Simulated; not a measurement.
# F6AuO2, a composed functional: a self-consistent calculation at fixed positions

Program: an electronic-structure code (development build), plane waves with its own PAW datasets. The cell is strained, with displaced atoms. It was generated, and needn't be a real material.

## Input

Lengths are in Å, energies in eV and positions fractional. Keys for the starting density, mixing and convergence are left out.

```yaml
crystal:
  lattice:
    - [5.043229, 0.001347, 6.7e-05]
    - [-1.063945, 4.897174, -0.00061]
    - [-0.056756, -1.024793, 4.930242]
  atoms:
    - { symbol: F, position: [0.308204, 0.952647, 0.201723] }
    - { symbol: F, position: [0.700898, 0.050038, 0.795235] }
    - { symbol: Au, position: [0.001723, 0.003186, 0.002251] }
    - { symbol: F, position: [0.223342, 0.315258, 0.912242] }
    - { symbol: F, position: [0.775997, 0.677216, 0.085797] }
    - { symbol: O, position: [0.458434, 0.570332, 0.443568] }
    - { symbol: O, position: [0.540262, 0.425857, 0.556966] }
    - { symbol: F, position: [0.0825, 0.758933, 0.676701] }
    - { symbol: F, position: [0.913666, 0.236473, 0.319711] }
kpoints:
  mp_grid: { grid: [2, 2, 2], shift: [0, 0, 0] }
magnetization:
  spin_polarized: false
scf:
  occupations: { method: fermi_dirac }
hamiltonian:
  pseudopotentials: { kind: paw }
  xc: { preset: r2scan0, exx: 0.259 }
basis:
  ecutwfc: 500
```

## Result

The hybrid ran on the mesh above. Its free energy and density were then corrected to a 4×4×4 mesh, by adding the change that an r2SCAN run showed between the two meshes.

- Free energy: -19133.5354 eV per cell, -2125.9484 eV per atom (its zero depends on the PAW datasets)
- Valence electrons: 73
- k-points at the start of the run: 8
- Spin: not polarised

Electrons near each atom are the smooth valence density's integral over a sphere (radii in Å: F 0.96, Au 1.40, O 0.95). The spheres may overlap, only waves up to 11 Å⁻¹ are summed, and the values aren't ionic charges.

| Atom | Electrons |
|---|---|
| F 1 | 6.70 |
| F 2 | 6.71 |
| Au 3 | 18.70 |
| F 4 | 6.74 |
| F 5 | 6.70 |
| O 6 | 5.93 |
| O 7 | 5.93 |
| F 8 | 6.68 |
| F 9 | 6.70 |

Long-wave Fourier components of the smooth valence density, as its integral over the cell times exp(-iG·r), in electrons:

| h k l | d, Å | Re | Im |
|---|---|---|---|
| 0 0 1 | 4.930 | 14.8 | -0.15 |
| 1 0 0 | 4.921 | 14.4 | 0.06 |
| 0 1 0 | 4.795 | 13.8 | -0.60 |
| 1 -1 0 | 3.885 | 17.7 | 0.00 |
| 0 1 -1 | 3.852 | 20.0 | -0.13 |
| 1 0 -1 | 3.583 | 17.1 | -0.26 |
| 1 0 1 | 3.390 | 16.2 | 0.03 |
| 1 -1 1 | 3.249 | 13.3 | 0.12 |
| 0 1 1 | 3.133 | 17.1 | -0.54 |
| 1 1 0 | 3.111 | 14.8 | -0.33 |
| 1 -1 -1 | 2.886 | 13.8 | -0.09 |
| 1 1 -1 | 2.855 | 12.1 | -0.83 |
| 0 0 2 | 2.465 | 5.07 | -0.52 |
| 2 0 0 | 2.461 | 3.42 | 0.36 |

This state isn't known to be the ground state.
